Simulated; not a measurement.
# Tl2Ag4, LDA: a self-consistent calculation at fixed positions

Program: an electronic-structure code (development build), plane waves with its own PAW datasets. The cell is a known structure type with other elements put in, then strained and with its atoms displaced. It was generated, and needn't be a real material.

## Input

Lengths are in Å, energies in eV and positions fractional. Keys for the starting density, mixing and convergence are left out.

```yaml
crystal:
  lattice:
    - [-3.402795, 3.387678, 2.891282]
    - [3.248346, -3.361103, 2.679899]
    - [3.308482, 3.26679, -2.86025]
  atoms:
    - { symbol: Tl, position: [0.259504, 0.233803, 0.039121] }
    - { symbol: Tl, position: [0.776799, 0.734574, 0.041515] }
    - { symbol: Ag, position: [0.662645, 0.150462, 0.817595] }
    - { symbol: Ag, position: [0.184855, 0.340298, 0.524109] }
    - { symbol: Ag, position: [0.309611, 0.777859, 0.125451] }
    - { symbol: Ag, position: [0.822831, 0.658379, 0.468594] }
kpoints:
  mp_grid: { grid: [4, 4, 4], shift: [0.5, 0.5, 0.5] }
magnetization:
  spin_polarized: false
scf:
  occupations: { method: fermi_dirac }
  lower_state_search: "off"
hamiltonian:
  pseudopotentials: { kind: paw }
  xc: lda
basis:
  ecutwfc: 420
```

## Result

- Free energy: -52122.4191 eV per cell, -8687.0698 eV per atom (its zero depends on the PAW datasets)
- Energy extrapolated to zero smearing: -52122.3792 eV per cell
- Valence electrons: 102
- k-points at the start of the run: 32
- Spin: not polarised

Electrons near each atom are the smooth valence density's integral over a sphere (radii in Å: Tl 1.40, Ag 1.40). The spheres may overlap, only waves up to 11 Å⁻¹ are summed, and the values aren't ionic charges.

| Atom | Electrons |
|---|---|
| Tl 1 | 11.61 |
| Tl 2 | 11.65 |
| Ag 3 | 17.98 |
| Ag 4 | 18.03 |
| Ag 5 | 18.08 |
| Ag 6 | 18.17 |

Long-wave Fourier components of the smooth valence density, as its integral over the cell times exp(-iG·r), in electrons:

| h k l | d, Å | Re | Im |
|---|---|---|---|
| 1 -1 0 | 4.734 | 4.69 | -0.25 |
| 0 0 1 | 4.602 | 5.26 | -2.37 |
| 1 0 -1 | 4.360 | -1.86 | -0.40 |
| 1 0 0 | 4.286 | 0.26 | -1.61 |
| 0 1 -1 | 4.251 | -4.69 | -1.02 |
| 0 1 0 | 4.130 | -4.83 | 2.54 |
| 1 -1 1 | 3.326 | -18.6 | -7.38 |
| 1 -1 -1 | 3.274 | -10.9 | 6.29 |
| 1 1 -1 | 2.782 | 34.9 | -0.87 |
| 2 -1 -1 | 2.681 | -31.4 | 3.90 |
| 2 -1 0 | 2.677 | 35.4 | -2.17 |
| 1 0 -2 | 2.624 | 38.0 | -6.99 |
| 0 1 -2 | 2.613 | -27.3 | 3.11 |
| 1 -2 1 | 2.605 | 34.5 | -2.25 |

This state isn't known to be the ground state.
